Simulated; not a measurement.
# CsZn4P3, PBE: a self-consistent calculation at fixed positions

Program: an electronic-structure code (development build), plane waves with its own PAW datasets. The cell is a known structure type with other elements put in, then strained and with its atoms displaced. It was generated, and needn't be a real material.

## Input

Lengths are in Å, energies in eV and positions fractional. Keys for the starting density, mixing and convergence are left out.

```yaml
crystal:
  lattice:
    - [4.022094, 0.012615, 0.004035]
    - [0.012615, 3.962012, 0.060971]
    - [0.010206, 0.154233, 10.265288]
  atoms:
    - { symbol: Cs, position: [0.954768, 0.045626, 0.485009] }
    - { symbol: Zn, position: [0.960444, 0.56897, 0.135665] }
    - { symbol: Zn, position: [0.478742, 0.024486, 0.160246] }
    - { symbol: Zn, position: [0.969104, 0.442953, 0.831747] }
    - { symbol: Zn, position: [0.50493, 0.012547, 0.852573] }
    - { symbol: P, position: [0.498668, 0.500185, 0.297415] }
    - { symbol: P, position: [0.478161, 0.538776, 0.708742] }
    - { symbol: P, position: [0.025929, 0.993972, 0.990846] }
kpoints:
  mp_grid: { grid: [5, 5, 2], shift: [0.5, 0.5, 0.0] }
magnetization:
  spin_polarized: false
scf:
  occupations: { method: fermi_dirac }
  lower_state_search: "off"
hamiltonian:
  pseudopotentials: { kind: paw }
  xc: pbe
basis:
  ecutwfc: 420
```

## Result

- Free energy: -21215.6854 eV per cell, -2651.9607 eV per atom (its zero depends on the PAW datasets)
- Energy extrapolated to zero smearing: -21215.6849 eV per cell
- Valence electrons: 72
- k-points at the start of the run: 26
- Spin: not polarised

Electrons near each atom are the smooth valence density's integral over a sphere (radii in Å: Cs 1.40, Zn 1.40, P 1.39). The spheres may overlap, only waves up to 11 Å⁻¹ are summed, and the values aren't ionic charges.

| Atom | Electrons |
|---|---|
| Cs 1 | 6.71 |
| Zn 2 | 11.37 |
| Zn 3 | 11.32 |
| Zn 4 | 11.45 |
| Zn 5 | 11.45 |
| P 6 | 4.49 |
| P 7 | 4.55 |
| P 8 | 4.77 |

Long-wave Fourier components of the smooth valence density, as its integral over the cell times exp(-iG·r), in electrons:

| h k l | d, Å | Re | Im |
|---|---|---|---|
| 0 0 1 | 10.262 | 20.4 | 0.39 |
| 0 0 2 | 5.131 | -10.9 | 0.95 |
| 1 0 0 | 4.022 | 1.09 | 3.66 |
| 0 1 0 | 3.961 | 2.89 | -2.05 |
| 1 0 1 | 3.747 | -0.79 | 1.60 |
| 1 0 -1 | 3.742 | 0.52 | -0.90 |
| 0 1 1 | 3.733 | 5.09 | -0.86 |
| 0 1 -1 | 3.658 | -3.80 | 2.64 |
| 0 0 3 | 3.421 | -31.7 | -3.94 |
| 0 1 2 | 3.182 | 13.9 | 2.66 |
| 1 0 2 | 3.168 | 8.26 | -0.83 |
| 1 0 -2 | 3.163 | 9.98 | 1.03 |
| 0 1 -2 | 3.090 | 1.32 | -1.40 |
| 1 1 0 | 2.831 | -23.8 | -2.09 |

This state isn't known to be the ground state.
